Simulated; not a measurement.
# Ni4Ge4S4, r2SCAN: a self-consistent calculation at fixed positions

Program: an electronic-structure code (development build), plane waves with its own PAW datasets. The cell is disordered. It was generated, and needn't be a real material.

## Input

Lengths are in Å, energies in eV and positions fractional. Keys for the starting density, mixing and convergence are left out.

```yaml
crystal:
  lattice:
    - [5.149705, 0.506202, -0.530241]
    - [0.576239, 6.298737, -0.810169]
    - [0.684446, 0.266639, 5.414918]
  atoms:
    - { symbol: Ni, position: [0.966883, 0.906176, 0.51321] }
    - { symbol: Ni, position: [0.811454, 0.547472, 0.439535] }
    - { symbol: Ni, position: [0.875876, 0.300471, 0.799587] }
    - { symbol: Ni, position: [0.381897, 0.175734, 0.803496] }
    - { symbol: Ge, position: [0.140389, 0.961283, 0.076875] }
    - { symbol: Ge, position: [0.29771, 0.532924, 0.603459] }
    - { symbol: Ge, position: [0.659493, 0.962338, 0.155022] }
    - { symbol: Ge, position: [0.495682, 0.360532, 0.19991] }
    - { symbol: S, position: [0.447604, 0.857792, 0.514713] }
    - { symbol: S, position: [0.154824, 0.220843, 0.41747] }
    - { symbol: S, position: [0.932597, 0.68825, 0.881093] }
    - { symbol: S, position: [0.499513, 0.663885, 0.959511] }
kpoints:
  mp_grid: { grid: [4, 3, 4], shift: [0.0, 0.0, 0.0] }
magnetization:
  spin_polarized: false
scf:
  occupations: { method: tetrahedron }
  lower_state_search: "off"
hamiltonian:
  pseudopotentials: { kind: paw }
  xc: r2scan
basis:
  ecutwfc: 500
```

## Result

- Free energy: -44208.9745 eV per cell, -3684.0812 eV per atom (its zero depends on the PAW datasets)
- Valence electrons: 152
- k-points at the start of the run: 26
- Spin: not polarised

Electrons near each atom are the smooth valence density's integral over a sphere (radii in Å: Ni 1.38, Ge 1.40, S 1.32). The spheres may overlap, only waves up to 11 Å⁻¹ are summed, and the values aren't ionic charges.

| Atom | Electrons |
|---|---|
| Ni 1 | 17.58 |
| Ni 2 | 17.55 |
| Ni 3 | 17.36 |
| Ni 4 | 17.65 |
| Ge 5 | 13.14 |
| Ge 6 | 13.25 |
| Ge 7 | 13.23 |
| Ge 8 | 13.13 |
| S 9 | 5.50 |
| S 10 | 5.60 |
| S 11 | 5.57 |
| S 12 | 5.58 |

Long-wave Fourier components of the smooth valence density, as its integral over the cell times exp(-iG·r), in electrons:

| h k l | d, Å | Re | Im |
|---|---|---|---|
| 0 1 0 | 6.233 | 3.87 | -10.0 |
| 0 0 1 | 5.448 | -10.1 | 8.79 |
| 1 0 0 | 5.094 | 5.03 | 4.54 |
| 1 1 0 | 4.401 | 1.92 | 3.48 |
| 0 1 -1 | 4.260 | 1.77 | -9.26 |
| 0 1 1 | 3.960 | 34.1 | -23.1 |
| 1 0 1 | 3.801 | -5.89 | 3.20 |
| 1 0 -1 | 3.645 | -29.0 | -14.3 |
| 1 -1 0 | 3.605 | 14.4 | -21.9 |
| 1 1 -1 | 3.450 | -6.24 | -1.07 |
| 1 1 1 | 3.398 | 6.08 | -7.73 |
| 0 2 0 | 3.116 | 15.5 | 14.3 |
| 1 -1 1 | 3.111 | -15.3 | -11.9 |
| 1 2 0 | 2.934 | -5.26 | 16.0 |

This state isn't known to be the ground state.
